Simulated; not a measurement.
# NaZnAs2F11, PBE: a self-consistent calculation at fixed positions

Program: an electronic-structure code (development build), plane waves with its own PAW datasets. The cell is a known structure type with other elements put in, then strained and with its atoms displaced. It was generated, and needn't be a real material.

## Input

Lengths are in Å, energies in eV and positions fractional. Keys for the starting density, mixing and convergence are left out.

```yaml
crystal:
  lattice:
    - [4.534308, 3.36589, -0.00296]
    - [4.537875, -3.370699, -0.004305]
    - [3.429837, -0.003207, -6.977339]
  atoms:
    - { symbol: Na, position: [0.024176, 0.969752, 0.960978] }
    - { symbol: Zn, position: [0.019836, 0.000221, 0.495894] }
    - { symbol: As, position: [0.498587, 0.461107, 0.803781] }
    - { symbol: As, position: [0.47701, 0.53002, 0.251694] }
    - { symbol: F, position: [0.562363, 0.465341, 0.516444] }
    - { symbol: F, position: [0.289079, 0.671314, 0.005057] }
    - { symbol: F, position: [0.716753, 0.342317, 0.964764] }
    - { symbol: F, position: [0.184063, 0.245899, 0.391372] }
    - { symbol: F, position: [0.803835, 0.750903, 0.611326] }
    - { symbol: F, position: [0.230194, 0.334746, 0.895422] }
    - { symbol: F, position: [0.739415, 0.731418, 0.114501] }
    - { symbol: F, position: [0.210271, 0.808386, 0.662057] }
    - { symbol: F, position: [0.199245, 0.758155, 0.341337] }
    - { symbol: F, position: [0.827371, 0.171447, 0.317467] }
    - { symbol: F, position: [0.830773, 0.231396, 0.670374] }
kpoints:
  mp_grid: { grid: [4, 4, 3], shift: [0.5, 0.0, 0.0] }
magnetization:
  spin_polarized: false
scf:
  occupations: { method: fermi_dirac }
  lower_state_search: "off"
hamiltonian:
  pseudopotentials: { kind: paw }
  xc: pbe
basis:
  ecutwfc: 420
```

## Result

- Free energy: -23405.9541 eV per cell, -1560.3969 eV per atom (its zero depends on the PAW datasets)
- Energy extrapolated to zero smearing: -23405.8972 eV per cell
- Valence electrons: 128
- k-points at the start of the run: 24
- Spin: not polarised

Electrons near each atom are the smooth valence density's integral over a sphere (radii in Å: Na 1.40, Zn 1.40, As 1.40, F 0.96). The spheres may overlap, only waves up to 11 Å⁻¹ are summed, and the values aren't ionic charges.

| Atom | Electrons |
|---|---|
| Na 1 | 8.60 |
| Zn 2 | 12.99 |
| As 3 | 14.65 |
| As 4 | 13.99 |
| F 5 | 6.64 |
| F 6 | 6.69 |
| F 7 | 6.68 |
| F 8 | 6.75 |
| F 9 | 6.62 |
| F 10 | 6.76 |
| F 11 | 6.67 |
| F 12 | 6.69 |
| F 13 | 6.75 |
| F 14 | 6.65 |
| F 15 | 6.67 |

Long-wave Fourier components of the smooth valence density, as its integral over the cell times exp(-iG·r), in electrons:

| h k l | d, Å | Re | Im |
|---|---|---|---|
| 0 0 1 | 6.975 | -5.36 | 2.50 |
| 0 1 0 | 5.191 | -16.7 | 0.97 |
| 1 0 0 | 5.187 | -0.71 | -2.43 |
| 0 1 1 | 4.875 | -6.89 | 0.67 |
| 1 0 1 | 4.870 | -13.6 | 0.32 |
| 1 1 1 | 4.481 | -8.99 | 7.38 |
| 1 1 0 | 4.069 | 57.5 | -0.97 |
| 0 1 -1 | 3.695 | -17.2 | 2.36 |
| 1 0 -1 | 3.694 | -8.10 | -2.52 |
| 1 1 2 | 3.528 | -7.06 | 8.93 |
| 0 0 2 | 3.487 | 5.33 | 10.8 |
| 1 -1 0 | 3.368 | 34.6 | 0.40 |
| 0 1 2 | 3.368 | 41.1 | -3.21 |
| 1 0 2 | 3.365 | 41.9 | -1.84 |

This state isn't known to be the ground state.
